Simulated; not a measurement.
# SnGe2Cl6, r2SCAN: a self-consistent calculation at fixed positions

Program: an electronic-structure code (development build), plane waves with its own PAW datasets. The cell is a known structure type with other elements put in, at an estimated volume. It was generated, and needn't be a real material.

## Input

Lengths are in Å, energies in eV and positions fractional. Keys for the starting density, mixing and convergence are left out.

```yaml
crystal:
  lattice:
    - [0.0, 4.863013, 4.863013]
    - [4.863013, 0.0, 4.863013]
    - [4.863013, 4.863013, 0.0]
  atoms:
    - { symbol: Sn, position: [0.0, 0.0, 0.0] }
    - { symbol: Ge, position: [0.25, 0.25, 0.25] }
    - { symbol: Ge, position: [0.75, 0.75, 0.75] }
    - { symbol: Cl, position: [0.76, 0.24, 0.24] }
    - { symbol: Cl, position: [0.24, 0.76, 0.24] }
    - { symbol: Cl, position: [0.24, 0.76, 0.76] }
    - { symbol: Cl, position: [0.76, 0.24, 0.76] }
    - { symbol: Cl, position: [0.24, 0.24, 0.76] }
    - { symbol: Cl, position: [0.76, 0.76, 0.24] }
kpoints:
  mp_grid: { grid: [3, 3, 3], shift: [0.0, 0.0, 0.0] }
magnetization:
  spin_polarized: false
scf:
  occupations: { method: cold, width: 0.191 }
  lower_state_search: "off"
hamiltonian:
  pseudopotentials: { kind: paw }
  xc: r2scan
basis:
  ecutwfc: 500
```

## Result

- Free energy: -21148.2930 eV per cell, -2349.8103 eV per atom (its zero depends on the PAW datasets)
- Energy extrapolated to zero smearing: -21148.2700 eV per cell
- Valence electrons: 84
- k-points at the start of the run: 4
- Spin: not polarised

Electrons near each atom are the smooth valence density's integral over a sphere (radii in Å: Sn 1.40, Ge 1.40, Cl 1.28). The spheres may overlap, only waves up to 11 Å⁻¹ are summed, and the values aren't ionic charges.

| Atom | Electrons |
|---|---|
| Sn 1 | 12.65 |
| Ge 2 | 12.12 |
| Ge 3 | 12.12 |
| Cl 4 | 6.26 |
| Cl 5 | 6.26 |
| Cl 6 | 6.26 |
| Cl 7 | 6.26 |
| Cl 8 | 6.26 |
| Cl 9 | 6.26 |

Long-wave Fourier components of the smooth valence density, as its integral over the cell times exp(-iG·r), in electrons:

| h k l | d, Å | Re | Im |
|---|---|---|---|
| 0 0 1 | 5.615 | 13.6 | 0.00 |
| 0 1 0 | 5.615 | 13.6 | 0.00 |
| 1 0 0 | 5.615 | 13.6 | 0.00 |
| 1 1 1 | 5.615 | 13.6 | 0.00 |
| 0 1 1 | 4.863 | -1.53 | 0.00 |
| 1 0 1 | 4.863 | -1.53 | 0.00 |
| 1 1 0 | 4.863 | -1.53 | 0.00 |
| 0 1 -1 | 3.439 | 21.0 | 0.00 |
| 1 0 -1 | 3.439 | 21.0 | 0.00 |
| 1 1 2 | 3.439 | 21.0 | 0.00 |
| 1 2 1 | 3.439 | 21.0 | 0.00 |
| 1 -1 0 | 3.439 | 21.0 | 0.00 |
| 2 1 1 | 3.439 | 21.0 | 0.00 |
| 0 1 2 | 2.933 | 7.46 | 0.00 |

This state isn't known to be the ground state.
